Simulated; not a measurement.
# La2Cu2Ga6, r2SCAN: a self-consistent calculation at fixed positions

Program: an electronic-structure code (development build), plane waves with its own PAW datasets. The cell is a slab in vacuum. It was generated, and needn't be a real material.

## Input

Lengths are in Å, energies in eV and positions fractional. Keys for the starting density, mixing and convergence are left out.

```yaml
crystal:
  lattice:
    - [4.207929, 0.0, 0.0]
    - [2.105303, 5.581997, 0.0]
    - [0.0, 0.0, 23.75676532]
  atoms:
    - { symbol: La, position: [0.143691, 0.739339, 0.35779282] }
    - { symbol: La, position: [0.997285, 0.071101, 0.52047168] }
    - { symbol: Cu, position: [0.405795, 0.11039, 0.4340693] }
    - { symbol: Cu, position: [0.313423, 0.337903, 0.57870654] }
    - { symbol: Ga, position: [0.221109, 0.559711, 0.47653653] }
    - { symbol: Ga, position: [0.179434, 0.802816, 0.64220718] }
    - { symbol: Ga, position: [0.852194, 0.329602, 0.4083314] }
    - { symbol: Ga, position: [0.665499, 0.63246, 0.55727009] }
    - { symbol: Ga, position: [0.598101, 0.704477, 0.45494446] }
    - { symbol: Ga, position: [0.517839, 0.984783, 0.62432206] }
kpoints:
  mp_grid: { grid: [5, 3, 1], shift: [0.0, 0.5, 0.0] }
magnetization:
  spin_polarized: false
scf:
  occupations: { method: fermi_dirac }
  lower_state_search: "off"
hamiltonian:
  pseudopotentials: { kind: paw }
  xc: r2scan
efield:
  axis: 3
  dipole_correction: true
basis:
  ecutwfc: 500
```

## Result

- Free energy: -48531.9920 eV per cell, -4853.1992 eV per atom (its zero depends on the PAW datasets)
- Energy extrapolated to zero smearing: -48531.9219 eV per cell
- Valence electrons: 138
- k-points at the start of the run: 8
- Spin: not polarised

Electrons near each atom are the smooth valence density's integral over a sphere (radii in Å: La 1.40, Cu 1.40, Ga 1.40). The spheres may overlap, only waves up to 11 Å⁻¹ are summed, and the values aren't ionic charges.

| Atom | Electrons |
|---|---|
| La 1 | 8.14 |
| La 2 | 8.34 |
| Cu 3 | 18.72 |
| Cu 4 | 18.59 |
| Ga 5 | 12.45 |
| Ga 6 | 12.07 |
| Ga 7 | 12.16 |
| Ga 8 | 12.12 |
| Ga 9 | 12.77 |
| Ga 10 | 12.46 |

Long-wave Fourier components of the smooth valence density, as its integral over the cell times exp(-iG·r), in electrons:

| h k l | d, Å | Re | Im |
|---|---|---|---|
| 0 0 1 | 23.757 | -117 | 5.54 |
| 0 0 2 | 11.878 | 65.3 | -5.74 |
| 0 0 3 | 7.919 | -11.3 | -1.45 |
| 0 0 4 | 5.939 | -22.8 | 12.9 |
| 0 1 0 | 5.582 | -1.18 | 3.67 |
| 0 1 1 | 5.434 | -0.96 | 5.39 |
| 0 1 -1 | 5.434 | 9.30 | -5.18 |
| 0 1 2 | 5.052 | -3.75 | -11.2 |
| 0 1 -2 | 5.052 | -17.5 | -2.47 |
| 0 0 5 | 4.751 | 31.7 | -22.0 |
| 0 1 3 | 4.562 | 11.1 | 3.46 |
| 0 1 -3 | 4.562 | 18.9 | 11.1 |
| 0 1 4 | 4.067 | -15.2 | 17.6 |
| 0 1 -4 | 4.067 | -10.7 | -11.0 |

This state isn't known to be the ground state.
